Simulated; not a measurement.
# AgPdF6, RPBE with spin-orbit coupling: a self-consistent calculation at fixed positions

Program: an electronic-structure code (development build), plane waves with its own PAW datasets. The cell is a known structure type with other elements put in, then strained and with its atoms displaced. It was generated, and needn't be a real material.

## Input

Lengths are in Å, energies in eV and positions fractional. Keys for the starting density, mixing and convergence are left out.

```yaml
crystal:
  lattice:
    - [5.146369, 0.036445, -0.007559]
    - [-2.541622, 4.401025, -0.005967]
    - [-0.028202, -2.956822, 4.869642]
  atoms:
    - { symbol: Ag, position: [0.996273, 0.985712, 0.00688] }
    - { symbol: Pd, position: [0.493971, 0.994684, 0.488722], spin: 1, spin_axis: [-0.00495, -0.519, 0.85476] }
    - { symbol: F, position: [0.278282, 0.170568, 0.730457] }
    - { symbol: F, position: [0.564698, 0.839264, 0.728988] }
    - { symbol: F, position: [0.885217, 0.447944, 0.736494] }
    - { symbol: F, position: [0.725854, 0.826903, 0.260985] }
    - { symbol: F, position: [0.439122, 0.157929, 0.262314] }
    - { symbol: F, position: [0.106752, 0.531319, 0.271325] }
kpoints:
  mp_grid: { grid: [4, 5, 4], shift: [0.0, 0.5, 0.5] }
magnetization:
  noncollinear: true
  spin_orbit: true
scf:
  occupations: { method: cold, width: 0.0281 }
hamiltonian:
  pseudopotentials: { kind: paw_fr }
  xc: rpbe
basis:
  ecutwfc: 420
```

## Result

- Free energy: -19439.3703 eV per cell, -2429.9213 eV per atom (its zero depends on the PAW datasets)
- Energy extrapolated to zero smearing: -19439.3705 eV per cell
- Valence electrons: 79
- k-points at the start of the run: 80
- Spin: spinor wavefunctions
- Total spin moment of the cell: about (0.7, -0.5, 0.4) μB

Electrons near each atom are the smooth valence density's integral over a sphere (radii in Å: Ag 1.40, Pd 1.40, F 0.96). The spheres may overlap, only waves up to 11 Å⁻¹ are summed, and the values aren't ionic charges. The spin moments are the program's own, under a smooth weight round each atom that overlaps its neighbours', so an atom can show some of a neighbour's spin and they needn't add up to the total.

| Atom | Electrons | Spin moment (x, y, z), μB |
|---|---|---|
| Ag 1 | 17.75 | 0.33, -0.22, 0.17 |
| Pd 2 | 17.83 | 0.07, -0.07, 0.04 |
| F 3 | 6.64 | 0.05, -0.04, 0.03 |
| F 4 | 6.65 | 0.05, -0.04, 0.03 |
| F 5 | 6.66 | 0.07, -0.05, 0.04 |
| F 6 | 6.66 | 0.06, -0.04, 0.03 |
| F 7 | 6.68 | 0.06, -0.04, 0.03 |
| F 8 | 6.66 | 0.07, -0.05, 0.03 |

Long-wave Fourier components of the smooth valence density, as its integral over the cell times exp(-iG·r), in electrons:

| h k l | d, Å | Re | Im |
|---|---|---|---|
| 0 0 1 | 4.863 | -2.80 | -1.72 |
| 1 0 0 | 4.272 | -2.80 | 0.24 |
| 0 1 -1 | 4.234 | -2.57 | 2.36 |
| 1 -1 0 | 4.230 | -2.41 | -0.76 |
| 1 0 -1 | 3.822 | 28.2 | 1.11 |
| 1 -1 1 | 3.780 | 28.2 | -1.02 |
| 0 1 0 | 3.772 | 27.8 | 1.07 |
| 1 0 1 | 2.821 | 22.6 | 1.03 |
| 0 1 -2 | 2.819 | 22.4 | 2.59 |
| 1 -1 -1 | 2.814 | 22.6 | -1.10 |
| 2 -1 0 | 2.573 | 7.49 | 0.33 |
| 1 1 -1 | 2.572 | 6.61 | 1.08 |
| 1 -2 1 | 2.541 | 5.72 | -1.40 |
| 1 0 -2 | 2.449 | 3.91 | 0.80 |

This state isn't known to be the ground state.
